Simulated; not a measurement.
# CoI2, r2SCAN: a self-consistent calculation at fixed positions

Program: an electronic-structure code (development build), plane waves with its own PAW datasets. The cell is strained, with displaced atoms. It was generated, and needn't be a real material.

## Input

Lengths are in Å, energies in eV and positions fractional. Keys for the starting density, mixing and convergence are left out.

```yaml
crystal:
  lattice:
    - [2.042831, 3.538356, 2.0e-06]
    - [-2.042909, 3.538401, -2.4e-05]
    - [4.3e-05, -2.1e-05, 6.861334]
  atoms:
    - { symbol: Co, position: [0.937177, 0.972417, 0.003483] }
    - { symbol: I, position: [0.372665, 0.354351, 0.234581] }
    - { symbol: I, position: [0.686037, 0.67603, 0.758289] }
kpoints:
  mp_grid: { grid: [5, 5, 3], shift: [0.0, 0.0, 0.5] }
magnetization:
  spin_polarized: false
scf:
  occupations: { method: fermi_dirac }
  lower_state_search: "off"
hamiltonian:
  pseudopotentials: { kind: paw }
  xc: r2scan
basis:
  ecutwfc: 500
```

## Result

- Free energy: -20186.8049 eV per cell, -6728.9350 eV per atom (its zero depends on the PAW datasets)
- Energy extrapolated to zero smearing: -20186.7210 eV per cell
- Valence electrons: 51
- k-points at the start of the run: 38
- Spin: not polarised

Electrons near each atom are the smooth valence density's integral over a sphere (radii in Å: Co 1.39, I 1.40). The spheres may overlap, only waves up to 11 Å⁻¹ are summed, and the values aren't ionic charges.

| Atom | Electrons |
|---|---|
| Co 1 | 16.16 |
| I 2 | 15.07 |
| I 3 | 15.07 |

Long-wave Fourier components of the smooth valence density, as the integral over the cell of the density times exp(-iG·r), in electrons:

| h k l | d, Å | Re | Im |
|---|---|---|---|
| 0 0 1 | 6.861 | 18.1 | -0.29 |
| 0 1 0 | 3.538 | 1.16 | 3.49 |
| 1 1 0 | 3.538 | 2.25 | 9.87 |
| 1 0 0 | 3.538 | -0.04 | 7.53 |
| 0 0 2 | 3.431 | -8.84 | -1.59 |
| 0 1 -1 | 3.145 | 29.3 | 0.52 |
| 1 1 -1 | 3.145 | -8.20 | 13.1 |
| 0 1 1 | 3.145 | -5.86 | 3.33 |
| 1 1 1 | 3.145 | 28.7 | 2.02 |
| 1 0 1 | 3.145 | -6.14 | 7.71 |
| 1 0 -1 | 3.145 | 27.9 | 1.83 |
| 0 1 -2 | 2.463 | 21.7 | 0.95 |
| 1 1 -2 | 2.463 | 13.4 | 5.10 |
| 1 1 2 | 2.463 | 18.5 | 3.61 |

This state isn't known to be the ground state. Spin polarisation was switched off, and a magnetic state may lie much lower.
